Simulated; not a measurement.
# CrO2Cu, PBE +U: a self-consistent calculation at fixed positions

Program: an electronic-structure code (development build), plane waves with its own PAW datasets. The cell is a known structure type with other elements put in, then strained and with its atoms displaced. It was generated, and needn't be a real material.

## Input

Lengths are in Å, energies in eV and positions fractional. Keys for the starting density, mixing and convergence are left out.

```yaml
crystal:
  lattice:
    - [2.834133, 0.09722, 0.060513]
    - [-1.332871, 2.517755, -0.018541]
    - [0.068949, -1.682945, 5.931619]
  atoms:
    - { symbol: Cr, position: [0.504994, 0.998638, 0.5076] }
    - { symbol: O, position: [0.123381, 0.237159, 0.335581] }
    - { symbol: O, position: [0.880059, 0.770719, 0.665559] }
    - { symbol: Cu, position: [0.996234, 0.994743, 0.002308] }
kpoints:
  mp_grid: { grid: [7, 7, 3], shift: [0.5, 0.0, 0.0] }
magnetization:
  spin_polarized: true
scf:
  occupations: { method: fermi_dirac, width: 0.0202 }
hamiltonian:
  pseudopotentials: { kind: paw }
  xc: pbe
  hubbard:
    projectors: all-electron-ortho-atomic
    sites:
      - { species: Cr, l: d, u_eff: 6.79 }
      - { species: Cu, l: d, u_eff: 3.78 }
      - { species: O, l: p, u_eff: 1.61 }
basis:
  ecutwfc: 420
```

## Result

- Free energy: -11132.6265 eV per cell, -2783.1566 eV per atom (its zero depends on the PAW datasets)
- Energy extrapolated to zero smearing: -11132.6265 eV per cell
- Valence electrons: 45
- k-points at the start of the run: 74
- Spin: collinear
- Total spin moment of the cell: about 3.0 μB

Electrons near each atom are the smooth valence density's integral over a sphere (radii in Å: Cr 1.40, O 0.95, Cu 1.40). The spheres may overlap, only waves up to 11 Å⁻¹ are summed, and the values aren't ionic charges. The spin moments are the program's own, from other spheres that don't overlap.

| Atom | Electrons | Spin moment, μB |
|---|---|---|
| Cr 1 | 14.48 | 2.39 |
| O 2 | 5.82 | -0.05 |
| O 3 | 5.86 | -0.04 |
| Cu 4 | 18.46 | 0.00 |

Long-wave Fourier components of the smooth valence density, as its integral over the cell times exp(-iG·r), in electrons:

| h k l | d, Å | Re | Im |
|---|---|---|---|
| 0 0 1 | 5.935 | -0.44 | 0.34 |
| 0 0 2 | 2.968 | 19.3 | -1.26 |
| 1 0 0 | 2.538 | 10.9 | 0.52 |
| 0 1 -1 | 2.533 | 11.5 | 0.03 |
| 0 1 0 | 2.467 | 22.0 | 0.49 |
| 1 0 -1 | 2.424 | 22.7 | 0.60 |
| 1 -1 0 | 2.377 | 10.8 | 0.26 |
| 1 -1 1 | 2.344 | 21.6 | -0.95 |
| 1 0 1 | 2.252 | 13.1 | -0.37 |
| 0 1 -2 | 2.214 | 13.2 | 1.64 |
| 1 -1 -1 | 2.090 | 12.7 | 0.00 |
| 0 1 1 | 2.087 | -0.96 | 0.66 |
| 1 0 -2 | 2.033 | -1.09 | 0.20 |
| 1 -1 2 | 2.026 | -0.86 | 0.42 |

This state isn't known to be the ground state.
